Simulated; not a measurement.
# In2P6, a composed functional: a self-consistent calculation at fixed positions

Program: an electronic-structure code (development build), plane waves with its own PAW datasets. The cell is a crystal's, with a point defect. It was generated, and needn't be a real material.

## Input

Lengths are in Å, energies in eV and positions fractional. Keys for the starting density, mixing and convergence are left out.

```yaml
crystal:
  lattice:
    - [3.687343, 2.080003, 3.242468]
    - [-3.68053, 2.080776, 3.234263]
    - [0.004076, -4.316398, 3.339924]
  atoms:
    - { symbol: In, position: [0.242439, 0.270812, 0.287516] }
    - { symbol: P, position: [0.718119, 0.732915, 0.72833] }
    - { symbol: P, position: [0.809368, 0.241346, 0.808897] }
    - { symbol: P, position: [0.794337, 0.805209, 0.237671] }
    - { symbol: P, position: [0.243784, 0.790361, 0.794983] }
    - { symbol: P, position: [0.190301, 0.761498, 0.209473] }
    - { symbol: P, position: [0.751447, 0.184427, 0.217742] }
    - { symbol: In, position: [0.21334, 0.206251, 0.723807] }
kpoints:
  mp_grid: { grid: [4, 4, 4], shift: [0.0, 0.0, 0.0] }
magnetization:
  spin_polarized: false
scf:
  occupations: { method: tetrahedron }
  lower_state_search: "off"
hamiltonian:
  pseudopotentials: { kind: paw }
  xc:
    exchange: { pbe: { weight: 1.0, kappa: 1.187, mu: 0.195 } }
    correlation: pbe
basis:
  ecutwfc: 420
```

## Result

- Free energy: -15676.9441 eV per cell, -1959.6180 eV per atom (its zero depends on the PAW datasets)
- Valence electrons: 56
- k-points at the start of the run: 36
- Spin: not polarised

Electrons near each atom are the smooth valence density's integral over a sphere (radii in Å: In 1.40, P 1.39). The spheres may overlap, only waves up to 11 Å⁻¹ are summed, and the values aren't ionic charges.

| Atom | Electrons |
|---|---|
| In 1 | 11.69 |
| P 2 | 4.12 |
| P 3 | 4.71 |
| P 4 | 4.88 |
| P 5 | 4.67 |
| P 6 | 4.76 |
| P 7 | 4.88 |
| In 8 | 12.14 |

Long-wave Fourier components of the smooth valence density, as its integral over the cell times exp(-iG·r), in electrons:

| h k l | d, Å | Re | Im |
|---|---|---|---|
| 0 0 1 | 5.437 | -0.52 | -0.05 |
| 1 0 0 | 5.317 | 5.97 | -14.0 |
| 0 1 0 | 5.309 | 5.10 | -13.7 |
| 1 0 1 | 3.924 | 0.73 | 4.01 |
| 0 1 1 | 3.917 | 0.49 | 5.35 |
| 1 1 0 | 3.834 | -11.5 | -2.44 |
| 0 1 -1 | 3.690 | 0.51 | 1.34 |
| 1 0 -1 | 3.690 | -0.04 | 2.98 |
| 1 -1 0 | 3.684 | 13.2 | 1.82 |
| 1 1 1 | 3.271 | 14.1 | 1.18 |
| 1 -1 1 | 3.052 | -3.59 | -0.04 |
| 1 -1 -1 | 3.048 | -6.37 | -0.33 |
| 1 1 -1 | 3.012 | -3.01 | -0.01 |
| 0 0 2 | 2.718 | -20.0 | 0.78 |

This state isn't known to be the ground state.
